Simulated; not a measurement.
# Y2Ge2K2S8, PBE: a self-consistent calculation at fixed positions

Program: an electronic-structure code (development build), plane waves with its own PAW datasets. The cell is a slab in vacuum. It was generated, and needn't be a real material.

## Input

Lengths are in Å, energies in eV and positions fractional. Keys for the starting density, mixing and convergence are left out.

```yaml
crystal:
  lattice:
    - [9.551365, 0.0, 0.0]
    - [-1.89571, -8.389298, 0.0]
    - [0.0, 0.0, 13.878655]
  atoms:
    - { symbol: "Y", position: [0.138071, 0.656894, 0.263016] }
    - { symbol: "Y", position: [0.624734, 0.571262, 0.248369] }
    - { symbol: Ge, position: [0.381267, 0.730337, 0.102911] }
    - { symbol: Ge, position: [0.85102, 0.357283, 0.123184] }
    - { symbol: K, position: [0.14647, 0.183398, 0.269658] }
    - { symbol: K, position: [0.607378, 0.030223, 0.269021] }
    - { symbol: S, position: [0.300427, 0.906963, 0.172392] }
    - { symbol: S, position: [0.956605, 0.182995, 0.050513] }
    - { symbol: S, position: [0.62816, 0.756023, 0.097311] }
    - { symbol: S, position: [0.854067, 0.407469, 0.258588] }
    - { symbol: S, position: [0.874543, 0.803593, 0.266085] }
    - { symbol: S, position: [0.623842, 0.338552, 0.089922] }
    - { symbol: S, position: [0.314436, 0.495353, 0.193045] }
    - { symbol: S, position: [0.987132, 0.621953, 0.069956] }
kpoints:
  mp_grid: { grid: [2, 2, 1], shift: [0.5, 0.5, 0.0] }
magnetization:
  spin_polarized: false
scf:
  occupations: { method: fermi_dirac, width: 0.0252 }
  lower_state_search: "off"
hamiltonian:
  pseudopotentials: { kind: paw }
  xc: pbe
basis:
  ecutwfc: 420
```

## Result

- Free energy: -26586.5188 eV per cell, -1899.0371 eV per atom (its zero depends on the PAW datasets)
- Energy extrapolated to zero smearing: -26586.5041 eV per cell
- Valence electrons: 116
- k-points at the start of the run: 2
- Spin: not polarised

Electrons near each atom are the smooth valence density's integral over a sphere (radii in Å: Y 1.40, Ge 1.40, K 1.40, S 1.32). The spheres may overlap, only waves up to 11 Å⁻¹ are summed, and the values aren't ionic charges.

| Atom | Electrons |
|---|---|
| Y 1 | 8.78 |
| Y 2 | 8.79 |
| Ge 3 | 13.14 |
| Ge 4 | 13.70 |
| K 5 | 7.80 |
| K 6 | 7.81 |
| S 7 | 5.46 |
| S 8 | 5.15 |
| S 9 | 5.21 |
| S 10 | 5.69 |
| S 11 | 5.14 |
| S 12 | 5.27 |
| S 13 | 5.35 |
| S 14 | 5.05 |

Long-wave Fourier components of the smooth valence density, as the integral over the cell of the density times exp(-iG·r), in electrons:

| h k l | d, Å | Re | Im |
|---|---|---|---|
| 0 0 1 | 13.879 | 42.9 | -88.4 |
| 1 0 0 | 9.316 | 2.91 | 7.97 |
| 0 1 0 | 8.389 | -20.6 | 10.7 |
| 1 0 1 | 7.735 | 2.95 | 3.43 |
| 1 0 -1 | 7.735 | -5.37 | 5.65 |
| 0 1 1 | 7.180 | -2.30 | 18.7 |
| 0 1 -1 | 7.180 | -20.4 | -11.6 |
| 1 -1 0 | 7.055 | -22.2 | 8.57 |
| 0 0 2 | 6.939 | -35.2 | -43.2 |
| 1 -1 1 | 6.289 | -11.7 | 22.1 |
| 1 -1 -1 | 6.289 | -19.9 | -6.48 |
| 1 1 0 | 5.646 | 10.5 | -23.5 |
| 1 0 2 | 5.565 | 2.43 | 7.82 |
| 1 0 -2 | 5.565 | -2.97 | -3.46 |

This state isn't known to be the ground state.
